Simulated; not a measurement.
# Fe4O10P2, PBEsol: a self-consistent calculation at fixed positions

Program: an electronic-structure code (development build), plane waves with its own PAW datasets. The cell matches entry 1008736 of the Crystallography Open Database, at 0.993 times its volume per atom.

## Input

Lengths are in Å, energies in eV and positions fractional. Keys for the starting density, mixing and convergence are left out.

```yaml
crystal:
  lattice:
    - [-5.30249992, 3.77171424, 3.21251975]
    - [1.9766267, -3.77171424, 3.21251975]
    - [5.30249992, 3.77171424, -3.21251975]
  atoms:
    - { symbol: Fe, position: [0.5, 0.0, 0.5], spin: 4.0 }
    - { symbol: Fe, position: [0.5, 0.5, 0.0], spin: -4.0 }
    - { symbol: Fe, position: [0.5, 0.0, 0.0], spin: 4.0 }
    - { symbol: Fe, position: [0.0, 0.5, 0.0], spin: -4.0 }
    - { symbol: O, position: [0.696, 0.501, 0.317] }
    - { symbol: O, position: [0.816, 0.999, 0.695] }
    - { symbol: O, position: [0.304, 0.499, 0.683] }
    - { symbol: O, position: [0.184, 0.001, 0.305] }
    - { symbol: O, position: [0.177, 0.98, 0.783] }
    - { symbol: O, position: [0.803, 0.52, 0.697] }
    - { symbol: O, position: [0.823, 0.02, 0.217] }
    - { symbol: O, position: [0.197, 0.48, 0.303] }
    - { symbol: O, position: [0.3675, 0.75, 0.1175] }
    - { symbol: O, position: [0.6325, 0.25, 0.8825] }
    - { symbol: P, position: [0.1244, 0.25, 0.3744] }
    - { symbol: P, position: [0.8756, 0.75, 0.6256] }
kpoints:
  mp_grid: { grid: [4, 5, 4], shift: [0.0, 0.5, 0.0] }
magnetization:
  spin_polarized: true
scf:
  occupations: { method: fermi_dirac, width: 0.0573 }
hamiltonian:
  pseudopotentials: { kind: paw }
  xc: pbesol
basis:
  ecutwfc: 420
```

## Result

- Free energy: -24885.3137 eV per cell, -1555.3321 eV per atom (its zero depends on the PAW datasets)
- Energy extrapolated to zero smearing: -24885.2889 eV per cell
- Valence electrons: 134
- k-points at the start of the run: 42
- Spin: collinear
- Total spin moment of the cell: about 0.0 μB

Electrons near each atom are the smooth valence density's integral over a sphere (radii in Å: Fe 1.40, O 0.95, P 1.39). The spheres may overlap, only waves up to 11 Å⁻¹ are summed, and the values aren't ionic charges. The spin moments are the program's own, from other spheres that don't overlap.

| Atom | Electrons | Spin moment, μB |
|---|---|---|
| Fe 1 | 15.62 | -3.52 |
| Fe 2 | 15.62 | 3.52 |
| Fe 3 | 15.80 | 3.49 |
| Fe 4 | 15.79 | -3.49 |
| O 5 | 5.93 | 0.09 |
| O 6 | 5.93 | -0.09 |
| O 7 | 5.93 | 0.09 |
| O 8 | 5.93 | -0.09 |
| O 9 | 5.94 | 0.08 |
| O 10 | 5.94 | -0.08 |
| O 11 | 5.94 | 0.08 |
| O 12 | 5.94 | -0.08 |
| O 13 | 5.66 | 0.00 |
| O 14 | 5.66 | 0.00 |
| P 15 | 10.10 | 0.00 |
| P 16 | 10.10 | 0.00 |

Long-wave Fourier components of the smooth valence density, as the integral over the cell of the density times exp(-iG·r), in electrons:

| h k l | d, Å | Re | Im |
|---|---|---|---|
| 0 0 1 | 4.909 | 21.6 | 0.00 |
| 1 -1 0 | 4.909 | -21.6 | 0.00 |
| 0 1 -1 | 4.891 | -21.1 | 0.00 |
| 1 0 0 | 4.891 | -21.1 | 0.00 |
| 1 -1 1 | 3.772 | -1.04 | 0.00 |
| 1 0 -2 | 3.275 | -34.5 | 0.00 |
| 2 -1 -1 | 3.275 | -34.5 | 0.00 |
| 1 1 -2 | 3.259 | -35.4 | 0.00 |
| 2 0 -1 | 3.259 | 35.4 | 0.00 |
| 1 -1 -1 | 3.232 | -15.5 | 0.00 |
| 0 1 -2 | 3.222 | -15.2 | 0.00 |
| 2 -1 0 | 3.222 | 15.2 | 0.00 |
| 1 1 -1 | 3.212 | 13.3 | 0.00 |
| 2 0 -2 | 3.100 | 38.6 | 0.00 |

This state isn't known to be the ground state.
